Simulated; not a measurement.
# Ca2Pt2Cl2, PBE: a self-consistent calculation at fixed positions

Program: an electronic-structure code (development build), plane waves with its own PAW datasets. The cell is a known structure type with other elements put in, at an estimated volume. It was generated, and needn't be a real material.

## Input

Lengths are in Å, energies in eV and positions fractional. Keys for the starting density, mixing and convergence are left out.

```yaml
crystal:
  lattice:
    - [3.974923, 0.0, 0.0]
    - [0.0, 3.974923, 0.0]
    - [0.0, 0.0, 6.959689]
  atoms:
    - { symbol: Ca, position: [0.25, 0.25, 0.1962] }
    - { symbol: Ca, position: [0.75, 0.75, 0.8038] }
    - { symbol: Pt, position: [0.25, 0.25, 0.6432] }
    - { symbol: Pt, position: [0.75, 0.75, 0.3568] }
    - { symbol: Cl, position: [0.75, 0.25, 0.0] }
    - { symbol: Cl, position: [0.25, 0.75, 0.0] }
kpoints:
  mp_grid: { grid: [5, 5, 3], shift: [0.5, 0.5, 0.5] }
magnetization:
  spin_polarized: false
scf:
  occupations: { method: fermi_dirac }
  lower_state_search: "off"
hamiltonian:
  pseudopotentials: { kind: paw }
  xc: pbe
basis:
  ecutwfc: 420
```

## Result

- Free energy: -30839.8483 eV per cell, -5139.9747 eV per atom (its zero depends on the PAW datasets)
- Energy extrapolated to zero smearing: -30839.7791 eV per cell
- Valence electrons: 70
- k-points at the start of the run: 12
- Spin: not polarised

Electrons near each atom are the smooth valence density's integral over a sphere (radii in Å: Ca 1.40, Pt 1.40, Cl 1.28). The spheres may overlap, only waves up to 11 Å⁻¹ are summed, and the values aren't ionic charges.

| Atom | Electrons |
|---|---|
| Ca 1 | 8.99 |
| Ca 2 | 8.99 |
| Pt 3 | 16.76 |
| Pt 4 | 16.76 |
| Cl 5 | 6.56 |
| Cl 6 | 6.56 |

Long-wave Fourier components of the smooth valence density, as its integral over the cell times exp(-iG·r), in electrons:

| h k l | d, Å | Re | Im |
|---|---|---|---|
| 0 0 1 | 6.960 | -2.30 | 0.00 |
| 0 0 2 | 3.480 | -6.99 | 0.00 |
| 0 1 1 | 3.452 | 7.25 | 0.00 |
| 0 1 -1 | 3.452 | -7.25 | 0.00 |
| 1 0 1 | 3.452 | 7.25 | 0.00 |
| 1 0 -1 | 3.452 | -7.25 | 0.00 |
| 1 1 0 | 2.811 | -24.7 | 0.00 |
| 1 -1 0 | 2.811 | 24.7 | 0.00 |
| 0 1 2 | 2.618 | -24.8 | 0.00 |
| 0 1 -2 | 2.618 | 24.8 | 0.00 |
| 1 0 2 | 2.618 | -24.8 | 0.00 |
| 1 0 -2 | 2.618 | 24.8 | 0.00 |
| 1 1 1 | 2.606 | 14.0 | 0.00 |
| 1 1 -1 | 2.606 | 14.0 | 0.00 |

This state isn't known to be the ground state.
